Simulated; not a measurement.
# S2Mg, PBEsol: a self-consistent calculation at fixed positions

Program: an electronic-structure code (development build), plane waves with its own PAW datasets. The cell is a crystal's, with a point defect. It was generated, and needn't be a real material.

## Input

Lengths are in Å, energies in eV and positions fractional. Keys for the starting density, mixing and convergence are left out.

```yaml
crystal:
  lattice:
    - [-5.34548, 2.66183, 2.790442]
    - [2.587371, -0.015651, 2.635356]
    - [2.616461, 2.594012, -0.04474]
  atoms:
    - { symbol: S, position: [0.27774, 0.788081, 0.787403] }
    - { symbol: S, position: [0.795295, 0.210251, 0.387101] }
    - { symbol: Mg, position: [0.50613, 0.454397, 0.522042] }
kpoints:
  mp_grid: { grid: [3, 6, 6], shift: [0.0, 0.5, 0.0] }
magnetization:
  spin_polarized: false
scf:
  occupations: { method: methfessel_paxton, width: 0.2119 }
  lower_state_search: "off"
hamiltonian:
  pseudopotentials: { kind: paw }
  xc: pbesol
basis:
  ecutwfc: 420
```

## Result

- Free energy: -3681.8444 eV per cell, -1227.2815 eV per atom (its zero depends on the PAW datasets)
- Energy extrapolated to zero smearing: -3681.8428 eV per cell
- Valence electrons: 22
- k-points at the start of the run: 54
- Spin: not polarised

Electrons near each atom are the smooth valence density's integral over a sphere (radii in Å: S 1.32, Mg 1.40). The spheres may overlap, only waves up to 11 Å⁻¹ are summed, and the values aren't ionic charges.

| Atom | Electrons |
|---|---|
| S 1 | 5.07 |
| S 2 | 4.91 |
| Mg 3 | 8.97 |

Long-wave Fourier components of the smooth valence density, as its integral over the cell times exp(-iG·r), in electrons:

| h k l | d, Å | Re | Im |
|---|---|---|---|
| 1 0 0 | 6.225 | -8.32 | 0.17 |
| 0 1 0 | 3.192 | -5.52 | -2.03 |
| 0 0 1 | 3.157 | -8.56 | 1.86 |
| 1 -1 -1 | 3.138 | -6.97 | 1.48 |
| 2 0 0 | 3.113 | 2.32 | 1.87 |
| 1 0 -1 | 3.071 | 2.25 | -0.89 |
| 1 -1 0 | 3.029 | 1.88 | -1.13 |
| 0 1 1 | 3.004 | 2.62 | 3.75 |
| 1 1 0 | 2.684 | 10.3 | 0.78 |
| 2 -1 -1 | 2.636 | 10.4 | -1.16 |
| 1 0 1 | 2.615 | 9.11 | -3.69 |
| 2 0 -1 | 2.475 | -5.67 | -0.29 |
| 2 -1 0 | 2.414 | -6.80 | 2.74 |
| 1 1 1 | 2.414 | -6.53 | -0.55 |

This state isn't known to be the ground state.
